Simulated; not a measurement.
# Os2Sb2Li2, a composed functional: a self-consistent calculation at fixed positions

Program: an electronic-structure code (development build), plane waves with its own PAW datasets. The cell is a known structure type with other elements put in, then strained and with its atoms displaced. It was generated, and needn't be a real material.

## Input

Lengths are in Å, energies in eV and positions fractional. Keys for the starting density, mixing and convergence are left out.

```yaml
crystal:
  lattice:
    - [4.328872, -0.00154, -0.033806]
    - [-2.165769, 3.810682, 0.01394]
    - [-0.054924, -0.005559, 7.109921]
  atoms:
    - { symbol: Os, position: [0.367646, 0.698358, 0.076726] }
    - { symbol: Os, position: [0.680534, 0.338138, 0.541887] }
    - { symbol: Sb, position: [0.313759, 0.664845, 0.433617] }
    - { symbol: Sb, position: [0.657156, 0.334527, 0.941696] }
    - { symbol: Li, position: [0.986744, 0.979326, 0.241671] }
    - { symbol: Li, position: [0.991913, 0.981959, 0.720211] }
kpoints:
  mp_grid: { grid: [5, 5, 3], shift: [0.0, 0.0, 0.5] }
magnetization:
  spin_polarized: false
scf:
  occupations: { method: gaussian, width: 0.0441 }
  lower_state_search: "off"
hamiltonian:
  pseudopotentials: { kind: paw }
  xc:
    exchange: { pbe: { weight: 1.0, kappa: 0.839, mu: 0.2041 } }
    correlation: pbesol
basis:
  ecutwfc: 420
```

## Result

- Free energy: -36125.3142 eV per cell, -6020.8857 eV per atom (its zero depends on the PAW datasets)
- Energy extrapolated to zero smearing: -36125.3110 eV per cell
- Valence electrons: 68
- k-points at the start of the run: 38
- Spin: not polarised

Electrons near each atom are the smooth valence density's integral over a sphere (radii in Å: Os 1.40, Sb 1.40, Li 1.40). The spheres may overlap, only waves up to 11 Å⁻¹ are summed, and the values aren't ionic charges.

| Atom | Electrons |
|---|---|
| Os 1 | 14.87 |
| Os 2 | 14.82 |
| Sb 3 | 13.42 |
| Sb 4 | 13.21 |
| Li 5 | 2.83 |
| Li 6 | 2.70 |

Long-wave Fourier components of the smooth valence density, as its integral over the cell times exp(-iG·r), in electrons:

| h k l | d, Å | Re | Im |
|---|---|---|---|
| 0 0 1 | 7.109 | -1.25 | -3.61 |
| 0 1 0 | 3.810 | -16.0 | 1.63 |
| 1 -1 0 | 3.765 | -18.1 | -0.75 |
| 1 0 0 | 3.763 | -17.8 | 1.27 |
| 0 0 2 | 3.555 | 25.6 | -0.97 |
| 0 1 -1 | 3.360 | -11.1 | 1.14 |
| 0 1 1 | 3.356 | 15.1 | 1.72 |
| 1 0 -1 | 3.345 | 8.54 | -1.50 |
| 1 -1 -1 | 3.345 | -10.5 | -0.76 |
| 1 -1 1 | 3.310 | 14.5 | 2.35 |
| 1 0 1 | 3.306 | -15.8 | 1.81 |
| 1 0 -2 | 2.603 | -14.1 | 2.58 |
| 1 -1 -2 | 2.601 | -17.0 | -1.25 |
| 0 1 -2 | 2.601 | -16.1 | -0.10 |

This state isn't known to be the ground state.
